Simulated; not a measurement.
# P2O7Cu2, a composed functional: a self-consistent calculation at fixed positions

Program: an electronic-structure code (development build), plane waves with its own PAW datasets. The cell is a slab in vacuum. It was generated, and needn't be a real material.

## Input

Lengths are in Å, energies in eV and positions fractional. Keys for the starting density, mixing and convergence are left out.

```yaml
crystal:
  lattice:
    - [4.42983, 0.0, 0.0]
    - [1.118726, 5.470565, 0.0]
    - [0.0, 0.0, 21.42128338]
  atoms:
    - { symbol: P, position: [0.094558, 0.166875, 0.39680162] }
    - { symbol: P, position: [0.158204, 0.58256, 0.54102588] }
    - { symbol: O, position: [0.275925, 0.794148, 0.58372259] }
    - { symbol: O, position: [0.556053, 0.118538, 0.60319838] }
    - { symbol: O, position: [0.934262, 0.815542, 0.50184451] }
    - { symbol: O, position: [0.014222, 0.428379, 0.57430666] }
    - { symbol: O, position: [0.351974, 0.999273, 0.42975551] }
    - { symbol: O, position: [0.873649, 0.306762, 0.44014679] }
    - { symbol: O, position: [0.385205, 0.476689, 0.4972924] }
    - { symbol: Cu, position: [0.67885, 0.171071, 0.5131224] }
    - { symbol: Cu, position: [0.557927, 0.61716, 0.42339681] }
kpoints:
  mp_grid: { grid: [4, 4, 1], shift: [0.5, 0.5, 0.0] }
magnetization:
  spin_polarized: false
scf:
  occupations: { method: fermi_dirac, width: 0.0526 }
  lower_state_search: "off"
hamiltonian:
  pseudopotentials: { kind: paw }
  xc: { exchange: b88, correlation: none }
efield:
  axis: 3
  dipole_correction: true
basis:
  ecutwfc: 420
```

## Result

- Free energy: -18594.2545 eV per cell, -1690.3868 eV per atom (its zero depends on the PAW datasets)
- Energy extrapolated to zero smearing: -18594.1780 eV per cell
- Valence electrons: 90
- k-points at the start of the run: 8
- Spin: not polarised

Electrons near each atom are the smooth valence density's integral over a sphere (radii in Å: P 1.39, O 0.95, Cu 1.40). The spheres may overlap, only waves up to 11 Å⁻¹ are summed, and the values aren't ionic charges.

| Atom | Electrons |
|---|---|
| P 1 | 7.43 |
| P 2 | 10.21 |
| O 3 | 5.50 |
| O 4 | 5.15 |
| O 5 | 5.65 |
| O 6 | 5.98 |
| O 7 | 5.84 |
| O 8 | 5.98 |
| O 9 | 6.08 |
| Cu 10 | 18.52 |
| Cu 11 | 18.34 |

Long-wave Fourier components of the smooth valence density, as its integral over the cell times exp(-iG·r), in electrons:

| h k l | d, Å | Re | Im |
|---|---|---|---|
| 0 0 1 | 21.421 | -82.2 | -4.24 |
| 0 0 2 | 10.711 | 61.5 | 7.28 |
| 0 0 3 | 7.140 | -34.9 | -8.45 |
| 0 1 0 | 5.471 | -4.86 | -6.55 |
| 0 0 4 | 5.355 | 10.2 | 7.66 |
| 0 1 1 | 5.301 | 7.56 | 10.7 |
| 0 1 -1 | 5.301 | 1.53 | 2.36 |
| 0 1 2 | 4.872 | -8.98 | -13.9 |
| 0 1 -2 | 4.872 | 2.16 | 0.42 |
| 0 1 3 | 4.343 | 8.20 | 15.9 |
| 0 1 -3 | 4.343 | -6.09 | -0.42 |
| 1 0 0 | 4.340 | -17.4 | 11.0 |
| 0 0 5 | 4.284 | 6.64 | -5.07 |
| 1 0 1 | 4.254 | 17.9 | -6.58 |

This state isn't known to be the ground state.
